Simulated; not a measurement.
# Cu2C2O6, PBE: a self-consistent calculation at fixed positions

Program: an electronic-structure code (development build), plane waves with its own PAW datasets. The cell matches entry 9000104 of the Crystallography Open Database, at 1.027 times its volume per atom.

## Input

Lengths are in Å, energies in eV and positions fractional. Keys for the starting density, mixing and convergence are left out.

```yaml
crystal:
  lattice:
    - [4.83902, 0.0, 0.0]
    - [-2.41951, 4.190716, 0.0]
    - [0.0, -2.793808, 5.206285]
  atoms:
    - { symbol: Cu, position: [0.0, 0.0, 0.0] }
    - { symbol: Cu, position: [0.5, 0.0, 0.5] }
    - { symbol: C, position: [0.25, 0.5, 0.75] }
    - { symbol: C, position: [0.75, 0.5, 0.25] }
    - { symbol: O, position: [0.5181, 0.5, 0.75] }
    - { symbol: O, position: [0.25, 0.7681, 0.75] }
    - { symbol: O, position: [0.9819, 0.2319, 0.75] }
    - { symbol: O, position: [0.4819, 0.5, 0.25] }
    - { symbol: O, position: [0.75, 0.2319, 0.25] }
    - { symbol: O, position: [0.0181, 0.7681, 0.25] }
kpoints:
  mp_grid: { grid: [5, 5, 4], shift: [0.0, 0.5, 0.5] }
magnetization:
  spin_polarized: false
scf:
  occupations: { method: fermi_dirac }
  lower_state_search: "off"
hamiltonian:
  pseudopotentials: { kind: paw }
  xc: pbe
basis:
  ecutwfc: 420
```

## Result

- Free energy: -17151.5134 eV per cell, -1715.1513 eV per atom (its zero depends on the PAW datasets)
- Energy extrapolated to zero smearing: -17151.4065 eV per cell
- Valence electrons: 82
- k-points at the start of the run: 30
- Spin: not polarised

Electrons near each atom are the smooth valence density's integral over a sphere (radii in Å: Cu 1.40, C 1.06, O 0.95). The spheres may overlap, only waves up to 11 Å⁻¹ are summed, and the values aren't ionic charges.

| Atom | Electrons |
|---|---|
| Cu 1 | 18.19 |
| Cu 2 | 18.19 |
| C 3 | 5.80 |
| C 4 | 5.80 |
| O 5 | 5.88 |
| O 6 | 5.88 |
| O 7 | 5.88 |
| O 8 | 5.88 |
| O 9 | 5.88 |
| O 10 | 5.88 |

Long-wave Fourier components of the smooth valence density, as the integral over the cell of the density times exp(-iG·r), in electrons:

| h k l | d, Å | Re | Im |
|---|---|---|---|
| 0 1 0 | 3.693 | 18.7 | 0.00 |
| 1 0 -1 | 3.693 | 18.7 | 0.00 |
| 1 -1 1 | 3.693 | 18.7 | 0.00 |
| 0 1 -2 | 2.857 | 38.6 | 0.00 |
| 1 0 1 | 2.857 | 38.6 | 0.00 |
| 1 -1 -1 | 2.857 | 38.6 | 0.00 |
| 0 0 2 | 2.603 | -0.37 | 0.00 |
| 1 1 -1 | 2.420 | 19.9 | 0.00 |
| 1 -2 1 | 2.420 | 19.9 | 0.00 |
| 2 -1 0 | 2.420 | 19.9 | 0.00 |
| 1 1 0 | 2.194 | 15.0 | 0.00 |
| 1 1 -2 | 2.194 | -15.0 | 0.00 |
| 1 -2 0 | 2.194 | -15.0 | 0.00 |
| 1 -2 2 | 2.194 | 15.0 | 0.00 |

This state isn't known to be the ground state.
